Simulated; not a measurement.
# Na2Se4As2K4, r2SCAN: a self-consistent calculation at fixed positions

Program: an electronic-structure code (development build), plane waves with its own PAW datasets. The cell is a known structure type with other elements put in, at an estimated volume, with no exact symmetry. It was generated, and needn't be a real material.

## Input

Lengths are in Å, energies in eV and positions fractional. Keys for the starting density, mixing and convergence are left out.

```yaml
crystal:
  lattice:
    - [-0.06367033, -0.253276, 6.99324826]
    - [6.63706637, 0.09766631, -0.06355771]
    - [3.4606283, 7.959802, -3.81383309]
  atoms:
    - { symbol: Na, position: [0.221504, 0.018518, 0.953189] }
    - { symbol: Na, position: [0.75267, 0.957486, 0.012038] }
    - { symbol: Se, position: [0.601652, 0.613989, 0.218198] }
    - { symbol: Se, position: [0.33071, 0.391807, 0.755717] }
    - { symbol: Se, position: [0.905904, 0.835957, 0.808557] }
    - { symbol: Se, position: [0.058508, 0.20729, 0.188547] }
    - { symbol: As, position: [0.71122, 0.5347, 0.975236] }
    - { symbol: As, position: [0.215664, 0.479249, 0.008495] }
    - { symbol: K, position: [0.834129, 0.409109, 0.663655] }
    - { symbol: K, position: [0.19078, 0.600841, 0.354037] }
    - { symbol: K, position: [0.687562, 0.071184, 0.308216] }
    - { symbol: K, position: [0.335857, 0.913804, 0.643247] }
kpoints:
  mp_grid: { grid: [3, 3, 3], shift: [0.5, 0.5, 0.0] }
magnetization:
  spin_polarized: false
scf:
  occupations: { method: fermi_dirac, width: 0.0905 }
  lower_state_search: "off"
hamiltonian:
  pseudopotentials: { kind: paw }
  xc: r2scan
basis:
  ecutwfc: 500
```

## Result

- Free energy: -40795.1279 eV per cell, -3399.5940 eV per atom (its zero depends on the PAW datasets)
- Energy extrapolated to zero smearing: -40795.0128 eV per cell
- Valence electrons: 148
- k-points at the start of the run: 14
- Spin: not polarised

Electrons near each atom are the smooth valence density's integral over a sphere (radii in Å: Na 1.40, Se 1.40, As 1.40, K 1.40). The spheres may overlap, only waves up to 11 Å⁻¹ are summed, and the values aren't ionic charges.

| Atom | Electrons |
|---|---|
| Na 1 | 8.35 |
| Na 2 | 8.27 |
| Se 3 | 14.92 |
| Se 4 | 14.96 |
| Se 5 | 15.00 |
| Se 6 | 14.98 |
| As 7 | 13.75 |
| As 8 | 13.79 |
| K 9 | 7.84 |
| K 10 | 7.84 |
| K 11 | 7.82 |
| K 12 | 7.84 |

Long-wave Fourier components of the smooth valence density, as its integral over the cell times exp(-iG·r), in electrons:

| h k l | d, Å | Re | Im |
|---|---|---|---|
| 0 0 1 | 7.767 | 42.1 | 2.96 |
| 1 0 -1 | 6.545 | -1.74 | 1.32 |
| 1 0 0 | 6.200 | 7.80 | -1.17 |
| 0 1 1 | 6.163 | -13.8 | 2.72 |
| 0 1 0 | 6.041 | -20.8 | 2.17 |
| 1 -1 -1 | 4.850 | 2.82 | -0.28 |
| 1 1 0 | 4.768 | -4.53 | -1.06 |
| 1 0 -2 | 4.310 | 3.46 | -4.22 |
| 1 -1 -2 | 4.251 | -30.8 | -11.6 |
| 0 1 2 | 4.138 | -13.4 | 9.20 |
| 1 1 -1 | 4.117 | 16.4 | 3.68 |
| 0 1 -1 | 4.028 | -2.30 | -0.05 |
| 1 0 1 | 4.021 | 15.4 | 7.37 |
| 1 1 1 | 4.011 | -29.3 | -6.71 |

This state isn't known to be the ground state.
